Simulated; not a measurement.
# Ti2O4, PBE +U: a self-consistent calculation at fixed positions

Program: an electronic-structure code (development build), plane waves with its own PAW datasets. The cell is strained, with displaced atoms. It was generated, and needn't be a real material.

## Input

Lengths are in Å, energies in eV and positions fractional. Keys for the starting density, mixing and convergence are left out.

```yaml
crystal:
  lattice:
    - [4.730542, -0.000558, 0.021806]
    - [-0.000558, 4.688227, 0.011503]
    - [0.014051, 0.007412, 3.039431]
  atoms:
    - { symbol: Ti, position: [0.004094, 0.974886, 0.970369] }
    - { symbol: Ti, position: [0.51179, 0.503109, 0.504227] }
    - { symbol: O, position: [0.331613, 0.323262, 0.018372] }
    - { symbol: O, position: [0.199324, 0.781011, 0.48339] }
    - { symbol: O, position: [0.700534, 0.694856, 0.000247] }
    - { symbol: O, position: [0.791032, 0.19935, 0.495993] }
kpoints:
  mp_grid: { grid: [4, 4, 6], shift: [0.0, 0.0, 0.5] }
magnetization:
  spin_polarized: false
scf:
  occupations: { method: fermi_dirac, width: 0.0122 }
  lower_state_search: "off"
hamiltonian:
  pseudopotentials: { kind: paw }
  xc: pbe
  hubbard:
    projectors: all-electron-ortho-atomic
    sites: [{ species: Ti, l: d, u_eff: 6.33 }]
basis:
  ecutwfc: 420
```

## Result

- Free energy: -7266.6449 eV per cell, -1211.1075 eV per atom (its zero depends on the PAW datasets)
- Energy extrapolated to zero smearing: -7266.6449 eV per cell
- Valence electrons: 48
- k-points at the start of the run: 48
- Spin: not polarised

Electrons near each atom are the smooth valence density's integral over a sphere (radii in Å: Ti 1.40, O 0.95). The spheres may overlap, only waves up to 11 Å⁻¹ are summed, and the values aren't ionic charges.

| Atom | Electrons |
|---|---|
| Ti 1 | 11.15 |
| Ti 2 | 11.79 |
| O 3 | 5.76 |
| O 4 | 5.78 |
| O 5 | 5.81 |
| O 6 | 5.73 |

Eigenvalues of the Hubbard occupation matrices (for one spin):

- Ti 1 3d: 0.10 0.13 0.13 0.29 0.31
- Ti 2 3d: 0.10 0.14 0.15 0.29 0.31

Long-wave Fourier components of the smooth valence density, as its integral over the cell times exp(-iG·r), in electrons:

| h k l | d, Å | Re | Im |
|---|---|---|---|
| 1 0 0 | 4.730 | -1.26 | 1.00 |
| 0 1 0 | 4.688 | -1.66 | 1.98 |
| 1 -1 0 | 3.330 | 16.3 | -1.95 |
| 1 1 0 | 3.329 | 18.0 | 2.26 |
| 0 0 1 | 3.039 | -0.12 | 0.37 |
| 1 0 1 | 2.568 | 5.99 | 0.74 |
| 0 1 1 | 2.556 | 6.61 | 1.99 |
| 1 0 -1 | 2.546 | 7.33 | -1.36 |
| 0 1 -1 | 2.545 | 7.15 | -0.12 |
| 2 0 0 | 2.365 | 0.24 | -0.51 |
| 0 2 0 | 2.344 | -0.33 | 1.37 |
| 1 1 1 | 2.256 | -11.8 | 2.28 |
| 1 -1 1 | 2.248 | 13.0 | -0.06 |
| 1 -1 -1 | 2.242 | 12.9 | -2.27 |

This state isn't known to be the ground state.
